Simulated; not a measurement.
# Tl3Y, PBE: a self-consistent calculation at fixed positions

Program: an electronic-structure code (development build), plane waves with its own PAW datasets. The cell is strained, with displaced atoms. It was generated, and needn't be a real material.

## Input

Lengths are in Å, energies in eV and positions fractional. Keys for the starting density, mixing and convergence are left out.

```yaml
crystal:
  lattice:
    - [4.709878, 0.018244, 0.040376]
    - [0.018244, 4.81592, 0.017712]
    - [0.040376, 0.017712, 4.722453]
  atoms:
    - { symbol: Tl, position: [0.953667, 0.50135, 0.526634] }
    - { symbol: Tl, position: [0.471281, 0.981757, 0.571176] }
    - { symbol: Tl, position: [0.46678, 0.499507, 0.993824] }
    - { symbol: "Y", position: [0.941521, 0.01014, 0.035465] }
kpoints:
  mp_grid: { grid: [4, 4, 4], shift: [0.0, 0.5, 0.5] }
magnetization:
  spin_polarized: false
scf:
  occupations: { method: fermi_dirac }
  lower_state_search: "off"
hamiltonian:
  pseudopotentials: { kind: paw }
  xc: pbe
basis:
  ecutwfc: 420
```

## Result

- Free energy: -38181.8547 eV per cell, -9545.4637 eV per atom (its zero depends on the PAW datasets)
- Energy extrapolated to zero smearing: -38181.8253 eV per cell
- Valence electrons: 50
- k-points at the start of the run: 32
- Spin: not polarised

Electrons near each atom are the smooth valence density's integral over a sphere (radii in Å: Tl 1.40, Y 1.40). The spheres may overlap, only waves up to 11 Å⁻¹ are summed, and the values aren't ionic charges.

| Atom | Electrons |
|---|---|
| Tl 1 | 11.33 |
| Tl 2 | 11.35 |
| Tl 3 | 11.34 |
| Y 4 | 8.81 |

Long-wave Fourier components of the smooth valence density, as its integral over the cell times exp(-iG·r), in electrons:

| h k l | d, Å | Re | Im |
|---|---|---|---|
| 0 1 0 | 4.816 | -2.17 | 0.68 |
| 0 0 1 | 4.722 | -1.20 | 4.54 |
| 1 0 0 | 4.709 | -2.65 | 1.80 |
| 0 1 1 | 3.384 | -1.86 | -0.79 |
| 1 1 0 | 3.380 | -1.74 | -1.03 |
| 1 0 1 | 3.363 | -1.98 | -4.02 |
| 0 1 -1 | 3.359 | -0.91 | -1.72 |
| 1 -1 0 | 3.354 | -2.28 | 1.23 |
| 1 0 -1 | 3.306 | -3.45 | 2.98 |
| 1 1 1 | 2.771 | 23.2 | 1.72 |
| 1 -1 1 | 2.744 | 22.5 | 0.97 |
| 1 1 -1 | 2.726 | 20.1 | 10.2 |
| 1 -1 -1 | 2.725 | 20.6 | 9.61 |
| 0 2 0 | 2.408 | 19.3 | 0.65 |

This state isn't known to be the ground state.
